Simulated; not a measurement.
# S2Ag2Cu2Hg, PBE +U: a self-consistent calculation at fixed positions

Program: an electronic-structure code (development build), plane waves with its own PAW datasets. The cell is a crystal's, with a point defect. It was generated, and needn't be a real material.

## Input

Lengths are in Å, energies in eV and positions fractional. Keys for the starting density, mixing and convergence are left out.

```yaml
crystal:
  lattice:
    - [2.243643, 3.679268, 0.000988]
    - [2.243438, -3.679143, 0.002509]
    - [-0.006882, 0.001825, -8.818255]
  atoms:
    - { symbol: S, position: [0.806515, 0.204615, 0.752451] }
    - { symbol: S, position: [0.193894, 0.795889, 0.253103] }
    - { symbol: Ag, position: [0.002301, 0.00687, 0.000395] }
    - { symbol: Ag, position: [0.001871, 0.010707, 0.499091] }
    - { symbol: Cu, position: [0.474509, 0.542851, 0.749063], spin: 1.0 }
    - { symbol: Cu, position: [0.535797, 0.456636, 0.247392], spin: 1.0 }
    - { symbol: Hg, position: [0.348532, 0.689011, 0.479022] }
kpoints:
  mp_grid: { grid: [5, 5, 2], shift: [0.5, 0.5, 0.5] }
magnetization:
  spin_polarized: true
scf:
  occupations: { method: fermi_dirac }
  lower_state_search: "off"
hamiltonian:
  pseudopotentials: { kind: paw }
  xc: pbe
  hubbard:
    projectors: all-electron-ortho-atomic
    sites: [{ species: Cu, l: d, u_eff: 6.87 }]
total_charge: -1
basis:
  ecutwfc: 420
```

## Result

- Free energy: -44034.2717 eV per cell, -6290.6102 eV per atom (its zero depends on the PAW datasets)
- Energy extrapolated to zero smearing: -44034.2334 eV per cell
- Valence electrons: 109
- k-points at the start of the run: 25
- Spin: collinear, with every site's spin moment under 0.01 μB

Electrons near each atom are the smooth valence density's integral over a sphere (radii in Å: S 1.32, Ag 1.40, Cu 1.40, Hg 1.40). The spheres may overlap, only waves up to 11 Å⁻¹ are summed, and the values aren't ionic charges.

| Atom | Electrons |
|---|---|
| S 1 | 5.31 |
| S 2 | 5.59 |
| Ag 3 | 17.95 |
| Ag 4 | 18.40 |
| Cu 5 | 18.44 |
| Cu 6 | 18.43 |
| Hg 7 | 19.17 |

Long-wave Fourier components of the smooth valence density, as its integral over the cell times exp(-iG·r), in electrons:

| h k l | d, Å | Re | Im |
|---|---|---|---|
| 0 0 1 | 8.818 | -18.4 | -2.55 |
| 0 0 2 | 4.409 | 4.82 | 3.71 |
| 1 0 0 | 3.831 | -8.30 | -11.4 |
| 0 1 0 | 3.831 | -5.20 | 12.0 |
| 1 -1 0 | 3.679 | 43.5 | 12.4 |
| 0 1 -1 | 3.516 | 5.40 | -13.3 |
| 1 0 -1 | 3.515 | 9.67 | 10.7 |
| 1 0 1 | 3.512 | 6.22 | 12.2 |
| 0 1 1 | 3.512 | 4.77 | -12.2 |
| 1 -1 1 | 3.396 | -8.56 | -10.6 |
| 1 -1 -1 | 3.395 | 23.4 | -13.2 |
| 0 0 3 | 2.939 | -11.7 | -5.04 |
| 0 1 -2 | 2.894 | 49.5 | 9.90 |
| 1 0 -2 | 2.893 | 41.6 | -9.68 |

This state isn't known to be the ground state.
